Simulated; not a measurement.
# AlLu3N, r2SCAN: a self-consistent calculation at fixed positions

Program: an electronic-structure code (development build), plane waves with its own PAW datasets. The cell is a known structure type with other elements put in, at an estimated volume. It was generated, and needn't be a real material.

## Input

Lengths are in Å, energies in eV and positions fractional. Keys for the starting density, mixing and convergence are left out.

```yaml
crystal:
  lattice:
    - [4.483289, 0.0, 0.0]
    - [0.0, 4.483289, 0.0]
    - [0.0, 0.0, 4.483289]
  atoms:
    - { symbol: Al, position: [0.0, 0.0, 0.0] }
    - { symbol: Lu, position: [0.5, 0.5, 0.0] }
    - { symbol: Lu, position: [0.0, 0.5, 0.5] }
    - { symbol: Lu, position: [0.5, 0.0, 0.5] }
    - { symbol: "N", position: [0.5, 0.5, 0.5] }
kpoints:
  mp_grid: { grid: [4, 4, 4], shift: [0.5, 0.5, 0.5] }
magnetization:
  spin_polarized: false
scf:
  occupations: { method: fermi_dirac, width: 0.1154 }
  lower_state_search: "off"
hamiltonian:
  pseudopotentials: { kind: paw }
  xc: r2scan
basis:
  ecutwfc: 500
```

## Result

- Free energy: -45161.4340 eV per cell, -9032.2868 eV per atom (its zero depends on the PAW datasets)
- Energy extrapolated to zero smearing: -45161.3777 eV per cell
- Valence electrons: 83
- k-points at the start of the run: 4
- Spin: not polarised

Electrons near each atom are the smooth valence density's integral over a sphere (radii in Å: Al 1.40, Lu 1.40, N 1.02). The spheres may overlap, only waves up to 11 Å⁻¹ are summed, and the values aren't ionic charges.

| Atom | Electrons |
|---|---|
| Al 1 | 2.16 |
| Lu 2 | 23.20 |
| Lu 3 | 23.20 |
| Lu 4 | 23.20 |
| N 5 | 5.12 |

Long-wave Fourier components of the smooth valence density, as its integral over the cell times exp(-iG·r), in electrons:

| h k l | d, Å | Re | Im |
|---|---|---|---|
| 0 0 1 | 4.483 | -23.4 | 0.00 |
| 0 1 0 | 4.483 | -23.4 | 0.00 |
| 1 0 0 | 4.483 | -23.4 | 0.00 |
| 0 1 1 | 3.170 | -13.4 | 0.00 |
| 0 1 -1 | 3.170 | -13.4 | 0.00 |
| 1 0 1 | 3.170 | -13.4 | 0.00 |
| 1 0 -1 | 3.170 | -13.4 | 0.00 |
| 1 1 0 | 3.170 | -13.4 | 0.00 |
| 1 -1 0 | 3.170 | -13.4 | 0.00 |
| 1 1 1 | 2.588 | 44.0 | 0.00 |
| 1 1 -1 | 2.588 | 44.0 | 0.00 |
| 1 -1 1 | 2.588 | 44.0 | 0.00 |
| 1 -1 -1 | 2.588 | 44.0 | 0.00 |
| 0 0 2 | 2.242 | 44.5 | 0.00 |

This state isn't known to be the ground state.
